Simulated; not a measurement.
# CCl2, PBE: a self-consistent calculation at fixed positions

Program: an electronic-structure code (development build), plane waves with its own PAW datasets. The system is an isolated atom, molecule or cluster in a periodic box.

## Input

Lengths are in Å, energies in eV and positions fractional. Keys for the starting density, mixing and convergence are left out.

```yaml
crystal:
  lattice:
    - [12.916183, 0.0, 0.0]
    - [0.0, 12.916183, 0.0]
    - [0.0, 0.0, 12.916183]
  atoms:
    - { symbol: C, position: [0.5, 0.5, 0.5] }
    - { symbol: Cl, position: [0.602398531, 0.5, 0.571036986] }
    - { symbol: Cl, position: [0.397601469, 0.5, 0.571036986] }
kpoints:
  mp_grid: { grid: [1, 1, 1], shift: [0.0, 0.0, 0.0] }
magnetization:
  spin_polarized: false
scf:
  occupations: { method: gaussian, width: 0.0109 }
  lower_state_search: "off"
hamiltonian:
  pseudopotentials: { kind: paw }
  xc: pbe
basis:
  ecutwfc: 420
```

## Result

- Free energy: -2407.1894 eV per cell, -802.3965 eV per atom (its zero depends on the PAW datasets)
- Energy extrapolated to zero smearing: -2407.1894 eV per cell
- Valence electrons: 18
- k-points at the start of the run: 1
- Spin: not polarised

Electrons near each atom are the smooth valence density's integral over a sphere (radii in Å: C 1.06, Cl 1.28). The spheres may overlap, only waves up to 11 Å⁻¹ are summed, and the values aren't ionic charges.

| Atom | Electrons |
|---|---|
| C 1 | 4.15 |
| Cl 2 | 6.52 |
| Cl 3 | 6.52 |

Long-wave Fourier components of the smooth valence density, as its integral over the cell times exp(-iG·r), in electrons:

| h k l | d, Å | Re | Im |
|---|---|---|---|
| 0 0 1 | 12.916 | -16.0 | 5.66 |
| 0 1 0 | 12.916 | -17.3 | 0.00 |
| 1 0 0 | 12.916 | -14.7 | 0.00 |
| 0 1 1 | 9.133 | 15.4 | -5.44 |
| 0 1 -1 | 9.133 | 15.4 | 5.44 |
| 1 0 1 | 9.133 | 13.1 | -4.36 |
| 1 0 -1 | 9.133 | 13.1 | 4.36 |
| 1 1 0 | 9.133 | 14.1 | 0.00 |
| 1 -1 0 | 9.133 | 14.1 | 0.00 |
| 1 1 1 | 7.457 | -12.6 | 4.20 |
| 1 1 -1 | 7.457 | -12.6 | -4.20 |
| 1 -1 1 | 7.457 | -12.6 | 4.20 |
| 1 -1 -1 | 7.457 | -12.6 | -4.20 |
| 0 0 2 | 6.458 | 10.9 | -9.02 |

This state isn't known to be the ground state.
